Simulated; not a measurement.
# Lu, r2SCAN: a self-consistent calculation at fixed positions

Program: an electronic-structure code (development build), plane waves with its own PAW datasets. The system is an isolated atom, molecule or cluster in a periodic box.

## Input

Lengths are in Å, energies in eV and positions fractional. Keys for the starting density, mixing and convergence are left out.

```yaml
crystal:
  lattice:
    - [10.697175, 0.0, 0.0]
    - [0.0, 10.610383, 0.0]
    - [0.0, 0.0, 10.350103]
  atoms:
    - { symbol: Lu, position: [0.5, 0.5, 0.5], spin: 1.0 }
kpoints:
  mp_grid: { grid: [1, 1, 1], shift: [0.0, 0.0, 0.0] }
magnetization:
  spin_polarized: true
scf:
  occupations: { method: gaussian, width: 0.0136 }
hamiltonian:
  pseudopotentials: { kind: paw }
  xc: r2scan
basis:
  ecutwfc: 500
```

## Result

- Free energy: -14739.4048 eV per cell, -14739.4048 eV per atom (its zero depends on the PAW datasets)
- Energy extrapolated to zero smearing: -14739.4048 eV per cell
- Valence electrons: 25
- k-points at the start of the run: 1
- Spin: collinear
- Total spin moment of the cell: about 1.0 μB

Electrons near each atom are the smooth valence density's integral over a sphere (radii in Å: Lu 1.40). The spheres may overlap, only waves up to 11 Å⁻¹ are summed, and the values aren't ionic charges. The spin moments are the program's own, from other spheres that don't overlap.

| Atom | Electrons | Spin moment, μB |
|---|---|---|
| Lu 1 | 22.73 | 1.00 |

Long-wave Fourier components of the smooth valence density, as its integral over the cell times exp(-iG·r), in electrons:

| h k l | d, Å | Re | Im |
|---|---|---|---|
| 1 0 0 | 10.697 | -24.0 | 0.00 |
| 0 1 0 | 10.610 | -23.9 | 0.00 |
| 0 0 1 | 10.350 | -23.9 | 0.00 |
| 1 1 0 | 7.533 | 23.1 | 0.00 |
| 1 -1 0 | 7.533 | 23.1 | 0.00 |
| 1 0 1 | 7.438 | 23.0 | 0.00 |
| 1 0 -1 | 7.438 | 23.0 | 0.00 |
| 0 1 1 | 7.409 | 22.9 | 0.00 |
| 0 1 -1 | 7.409 | 22.9 | 0.00 |
| 1 1 1 | 6.091 | -22.2 | 0.00 |
| 1 1 -1 | 6.091 | -22.2 | 0.00 |
| 1 -1 1 | 6.091 | -22.2 | 0.00 |
| 1 -1 -1 | 6.091 | -22.2 | 0.00 |
| 2 0 0 | 5.349 | 21.7 | 0.00 |

This state isn't known to be the ground state.
